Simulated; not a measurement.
# O3LaV, PBE: a self-consistent calculation at fixed positions

Program: an electronic-structure code (development build), plane waves with its own PAW datasets. The cell matches entry 4124856 of the Crystallography Open Database, at 1.019 times its volume per atom.

## Input

Lengths are in Å, energies in eV and positions fractional. Keys for the starting density, mixing and convergence are left out.

```yaml
crystal:
  lattice:
    - [3.934955, 0.0, 0.0]
    - [0.0, 3.934955, 0.0]
    - [0.0, 0.0, 3.934955]
  atoms:
    - { symbol: O, position: [0.5, 0.5, 0.0] }
    - { symbol: O, position: [0.0, 0.5, 0.5] }
    - { symbol: O, position: [0.5, 0.0, 0.5] }
    - { symbol: La, position: [0.0, 0.0, 0.0] }
    - { symbol: V, position: [0.5, 0.5, 0.5] }
kpoints:
  mp_grid: { grid: [5, 5, 5], shift: [0.0, 0.0, 0.0] }
magnetization:
  spin_polarized: false
scf:
  occupations: { method: fermi_dirac }
  lower_state_search: "off"
hamiltonian:
  pseudopotentials: { kind: paw }
  xc: pbe
basis:
  ecutwfc: 420
```

## Result

- Free energy: -10871.6601 eV per cell, -2174.3320 eV per atom (its zero depends on the PAW datasets)
- Energy extrapolated to zero smearing: -10871.6256 eV per cell
- Valence electrons: 42
- k-points at the start of the run: 10
- Spin: not polarised

Electrons near each atom are the smooth valence density's integral over a sphere (radii in Å: O 0.95, La 1.40, V 1.40). The spheres may overlap, only waves up to 11 Å⁻¹ are summed, and the values aren't ionic charges.

| Atom | Electrons |
|---|---|
| O 1 | 5.71 |
| O 2 | 5.71 |
| O 3 | 5.71 |
| La 4 | 8.11 |
| V 5 | 13.24 |

Long-wave Fourier components of the smooth valence density, as the integral over the cell of the density times exp(-iG·r), in electrons:

| h k l | d, Å | Re | Im |
|---|---|---|---|
| 0 0 1 | 3.935 | -9.05 | 0.00 |
| 0 1 0 | 3.935 | -9.05 | 0.00 |
| 1 0 0 | 3.935 | -9.05 | 0.00 |
| 0 1 1 | 2.782 | 7.06 | 0.00 |
| 0 1 -1 | 2.782 | 7.06 | 0.00 |
| 1 0 1 | 2.782 | 7.06 | 0.00 |
| 1 0 -1 | 2.782 | 7.06 | 0.00 |
| 1 1 0 | 2.782 | 7.06 | 0.00 |
| 1 -1 0 | 2.782 | 7.06 | 0.00 |
| 1 1 1 | 2.272 | 6.33 | 0.00 |
| 1 1 -1 | 2.272 | 6.33 | 0.00 |
| 1 -1 1 | 2.272 | 6.33 | 0.00 |
| 1 -1 -1 | 2.272 | 6.33 | 0.00 |
| 0 0 2 | 1.968 | 15.7 | 0.00 |

This state isn't known to be the ground state.
